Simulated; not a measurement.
# Ni2Br4, PBE with spin-orbit coupling: a self-consistent calculation at fixed positions

Program: an electronic-structure code (development build), plane waves with its own PAW datasets. The cell is a known structure type with other elements put in, at an estimated volume. It was generated, and needn't be a real material.

## Input

Lengths are in Å, energies in eV and positions fractional. Keys for the starting density, mixing and convergence are left out.

```yaml
crystal:
  lattice:
    - [-3.380169, 3.380169, 2.877452]
    - [3.380169, -3.380169, 2.877452]
    - [3.380169, 3.380169, -2.877452]
  atoms:
    - { symbol: Ni, position: [0.25, 0.25, 0.0] }
    - { symbol: Ni, position: [0.75, 0.75, 0.0] }
    - { symbol: Br, position: [0.6636, 0.1636, 0.8272] }
    - { symbol: Br, position: [0.1636, 0.3364, 0.5] }
    - { symbol: Br, position: [0.3364, 0.8364, 0.1728] }
    - { symbol: Br, position: [0.8364, 0.6636, 0.5] }
kpoints:
  mp_grid: { grid: [4, 4, 4], shift: [0.0, 0.0, 0.0] }
magnetization:
  noncollinear: true
  spin_orbit: true
scf:
  occupations: { method: gaussian, width: 0.0201 }
hamiltonian:
  pseudopotentials: { kind: paw_fr }
  xc: pbe
basis:
  ecutwfc: 420
```

## Result

- Free energy: -22811.6006 eV per cell, -3801.9334 eV per atom (its zero depends on the PAW datasets)
- Energy extrapolated to zero smearing: -22811.5979 eV per cell
- Valence electrons: 64
- k-points at the start of the run: 64 (the crystal's symmetry wasn't imposed)
- Spin: spinor wavefunctions, with every site's spin moment under 0.01 μB

Electrons near each atom are the smooth valence density's integral over a sphere (radii in Å: Ni 1.38, Br 1.40). The spheres may overlap, only waves up to 11 Å⁻¹ are summed, and the values aren't ionic charges.

| Atom | Electrons |
|---|---|
| Ni 1 | 16.92 |
| Ni 2 | 16.92 |
| Br 3 | 5.91 |
| Br 4 | 5.91 |
| Br 5 | 5.91 |
| Br 6 | 5.91 |

Long-wave Fourier components of the smooth valence density, as the integral over the cell of the density times exp(-iG·r), in electrons:

| h k l | d, Å | Re | Im |
|---|---|---|---|
| 0 0 1 | 4.780 | 26.3 | 0.00 |
| 1 -1 0 | 4.780 | 26.3 | 0.00 |
| 1 -1 1 | 3.380 | 22.0 | 0.00 |
| 1 -1 -1 | 3.380 | 22.0 | 0.00 |
| 1 1 -1 | 2.877 | -16.2 | 0.00 |
| 0 1 1 | 2.676 | 6.66 | 0.00 |
| 0 1 -2 | 2.676 | -6.66 | 0.00 |
| 1 0 1 | 2.676 | -6.66 | 0.00 |
| 1 0 -2 | 2.676 | 6.66 | 0.00 |
| 1 -2 1 | 2.676 | 6.66 | 0.00 |
| 2 -1 0 | 2.676 | 6.66 | 0.00 |
| 1 -2 0 | 2.676 | -6.66 | 0.00 |
| 2 -1 -1 | 2.676 | -6.66 | 0.00 |
| 2 0 -1 | 2.465 | -26.2 | 0.00 |

A later search on this cell and these settings reached a state 82 meV per atom lower, so the state above isn't the ground state.
